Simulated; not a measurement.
# Os2Dy4, PBE: a self-consistent calculation at fixed positions

Program: an electronic-structure code (development build), plane waves with its own PAW datasets. The cell is disordered. It was generated, and needn't be a real material.

## Input

Lengths are in Å, energies in eV and positions fractional. Keys for the starting density, mixing and convergence are left out.

```yaml
crystal:
  lattice:
    - [5.705519, 0.465159, 0.296679]
    - [0.160661, 4.580575, 0.651488]
    - [-0.645003, -0.36493, 6.126951]
  atoms:
    - { symbol: Os, position: [0.920425, 0.448248, 0.67633] }
    - { symbol: Os, position: [0.330604, 0.194946, 0.584273] }
    - { symbol: Dy, position: [0.783576, 0.987712, 0.441885] }
    - { symbol: Dy, position: [0.298838, 0.731376, 0.326053] }
    - { symbol: Dy, position: [0.325759, 0.662841, 0.844034] }
    - { symbol: Dy, position: [0.688991, 0.082492, 0.945689] }
kpoints:
  mp_grid: { grid: [3, 4, 3], shift: [0.0, 0.0, 0.0] }
magnetization:
  spin_polarized: false
scf:
  occupations: { method: fermi_dirac }
  lower_state_search: "off"
hamiltonian:
  pseudopotentials: { kind: paw }
  xc: pbe
basis:
  ecutwfc: 420
```

## Result

- Free energy: -65174.0053 eV per cell, -10862.3342 eV per atom (its zero depends on the PAW datasets)
- Energy extrapolated to zero smearing: -65172.6446 eV per cell
- Valence electrons: 112
- k-points at the start of the run: 19
- Spin: not polarised

Electrons near each atom are the smooth valence density's integral over a sphere (radii in Å: Os 1.40, Dy 1.40). The spheres may overlap, only waves up to 11 Å⁻¹ are summed, and the values aren't ionic charges.

| Atom | Electrons |
|---|---|
| Os 1 | 14.75 |
| Os 2 | 14.89 |
| Dy 3 | 18.11 |
| Dy 4 | 18.06 |
| Dy 5 | 18.13 |
| Dy 6 | 18.05 |

Long-wave Fourier components of the smooth valence density, as its integral over the cell times exp(-iG·r), in electrons:

| h k l | d, Å | Re | Im |
|---|---|---|---|
| 0 0 1 | 6.139 | -16.5 | 18.2 |
| 1 0 0 | 5.676 | -10.6 | -4.27 |
| 0 1 0 | 4.578 | 12.0 | 7.04 |
| 1 0 -1 | 4.316 | -9.03 | 3.37 |
| 1 0 1 | 4.034 | -10.6 | 6.36 |
| 0 1 1 | 3.830 | 10.1 | -10.3 |
| 1 1 0 | 3.808 | 14.1 | 20.8 |
| 0 1 -1 | 3.528 | -16.7 | 15.3 |
| 1 -1 0 | 3.361 | -29.8 | 29.4 |
| 1 1 1 | 3.274 | 15.6 | -7.87 |
| 1 1 -1 | 3.199 | 9.66 | 14.8 |
| 1 -1 -1 | 3.084 | -14.8 | 11.5 |
| 0 0 2 | 3.070 | 6.19 | 23.6 |
| 2 0 0 | 2.838 | -36.8 | 28.0 |

This state isn't known to be the ground state.
